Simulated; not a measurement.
# Pd2Se2, PBE: a self-consistent calculation at fixed positions

Program: an electronic-structure code (development build), plane waves with its own PAW datasets. The cell is a known structure type with other elements put in, then strained and with its atoms displaced. It was generated, and needn't be a real material.

## Input

Lengths are in Å, energies in eV and positions fractional. Keys for the starting density, mixing and convergence are left out.

```yaml
crystal:
  lattice:
    - [5.146638, -0.016783, 0.021691]
    - [-0.016783, 5.169515, -0.010174]
    - [0.026976, -0.012652, 6.372309]
  atoms:
    - { symbol: Pd, position: [0.014753, 0.503626, 0.023907] }
    - { symbol: Pd, position: [0.49164, 0.015972, 0.495161] }
    - { symbol: Se, position: [0.087223, 0.012335, 0.210569] }
    - { symbol: Se, position: [0.981973, 0.071826, 0.765062] }
kpoints:
  mp_grid: { grid: [4, 4, 3], shift: [0.5, 0.0, 0.0] }
magnetization:
  spin_polarized: false
scf:
  occupations: { method: fermi_dirac }
  lower_state_search: "off"
hamiltonian:
  pseudopotentials: { kind: paw }
  xc: pbe
basis:
  ecutwfc: 420
```

## Result

- Free energy: -24880.5483 eV per cell, -6220.1371 eV per atom (its zero depends on the PAW datasets)
- Energy extrapolated to zero smearing: -24880.4818 eV per cell
- Valence electrons: 68
- k-points at the start of the run: 24
- Spin: not polarised

Electrons near each atom are the smooth valence density's integral over a sphere (radii in Å: Pd 1.40, Se 1.40). The spheres may overlap, only waves up to 11 Å⁻¹ are summed, and the values aren't ionic charges.

| Atom | Electrons |
|---|---|
| Pd 1 | 16.84 |
| Pd 2 | 16.82 |
| Se 3 | 14.63 |
| Se 4 | 14.60 |

Long-wave Fourier components of the smooth valence density, as the integral over the cell of the density times exp(-iG·r), in electrons:

| h k l | d, Å | Re | Im |
|---|---|---|---|
| 0 0 1 | 6.372 | 4.75 | -2.52 |
| 0 1 0 | 5.169 | 26.0 | -8.30 |
| 1 0 0 | 5.146 | 25.3 | -7.85 |
| 0 1 -1 | 4.022 | -28.0 | 0.18 |
| 1 0 1 | 4.020 | 23.4 | -1.60 |
| 0 1 1 | 4.007 | -18.9 | 1.70 |
| 1 0 -1 | 3.987 | 39.2 | -2.39 |
| 1 -1 0 | 3.659 | -5.44 | -0.11 |
| 1 1 0 | 3.635 | -5.27 | -8.89 |
| 0 0 2 | 3.186 | 2.86 | -6.09 |
| 1 -1 1 | 3.185 | -7.44 | 3.99 |
| 1 1 1 | 3.162 | 0.99 | 2.73 |
| 1 -1 -1 | 3.161 | 14.1 | 0.14 |
| 1 1 -1 | 3.153 | 5.82 | -5.00 |

This state isn't known to be the ground state.
